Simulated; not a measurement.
# LiAl, a composed functional: a self-consistent calculation at fixed positions

Program: an electronic-structure code (development build), plane waves with its own PAW datasets. The system is an isolated atom, molecule or cluster in a periodic box.

## Input

Lengths are in Å, energies in eV and positions fractional. Keys for the starting density, mixing and convergence are left out.

```yaml
crystal:
  lattice:
    - [11.216905, 0.0, 0.0]
    - [0.0, 11.216905, 0.0]
    - [0.0, 0.0, 11.216905]
  atoms:
    - { symbol: Li, position: [0.5, 0.5, 0.404486313], spin: 2.0 }
    - { symbol: Al, position: [0.5, 0.5, 0.595513687] }
kpoints:
  mp_grid: { grid: [1, 1, 1], shift: [0, 0, 0] }
magnetization:
  spin_polarized: true
scf:
  occupations: { method: fermi_dirac }
hamiltonian:
  pseudopotentials: { kind: paw }
  xc:
    exchange: hjs_pbesol
    correlation: pbesol
    exx: { coeff: 0.208, omega: 0.289 }
basis:
  ecutwfc: 420
```

## Result

- Free energy: -726.6229 eV per cell, -363.3115 eV per atom (its zero depends on the PAW datasets)
- Valence electrons: 6
- Spin: collinear
- Total spin moment of the cell: about 2.0 μB

Electrons near each atom are the smooth valence density's integral over a sphere (radii in Å: Li 1.40, Al 1.40). The spheres may overlap, only waves up to 11 Å⁻¹ are summed, and the values aren't ionic charges. The spin moments are the program's own, from other spheres that don't overlap.

| Atom | Electrons | Spin moment, μB |
|---|---|---|
| Li 1 | 2.57 | 0.10 |
| Al 2 | 1.72 | 0.17 |

Long-wave Fourier components of the smooth valence density, as its integral over the cell times exp(-iG·r), in electrons:

| h k l | d, Å | Re | Im |
|---|---|---|---|
| 0 0 1 | 11.217 | -4.59 | 0.22 |
| 0 1 0 | 11.217 | -5.43 | 0.00 |
| 1 0 0 | 11.217 | -5.43 | 0.00 |
| 0 1 1 | 7.931 | 4.18 | -0.08 |
| 0 1 -1 | 7.931 | 4.18 | 0.08 |
| 1 0 1 | 7.931 | 4.18 | -0.08 |
| 1 0 -1 | 7.931 | 4.18 | 0.08 |
| 1 1 0 | 7.931 | 4.79 | 0.00 |
| 1 -1 0 | 7.931 | 5.11 | 0.00 |
| 1 1 1 | 6.476 | -3.70 | -0.07 |
| 1 1 -1 | 6.476 | -3.70 | 0.07 |
| 1 -1 1 | 6.476 | -3.95 | -0.01 |
| 1 -1 -1 | 6.476 | -3.95 | 0.01 |
| 0 0 2 | 5.609 | 1.83 | 0.47 |

This state isn't known to be the ground state.
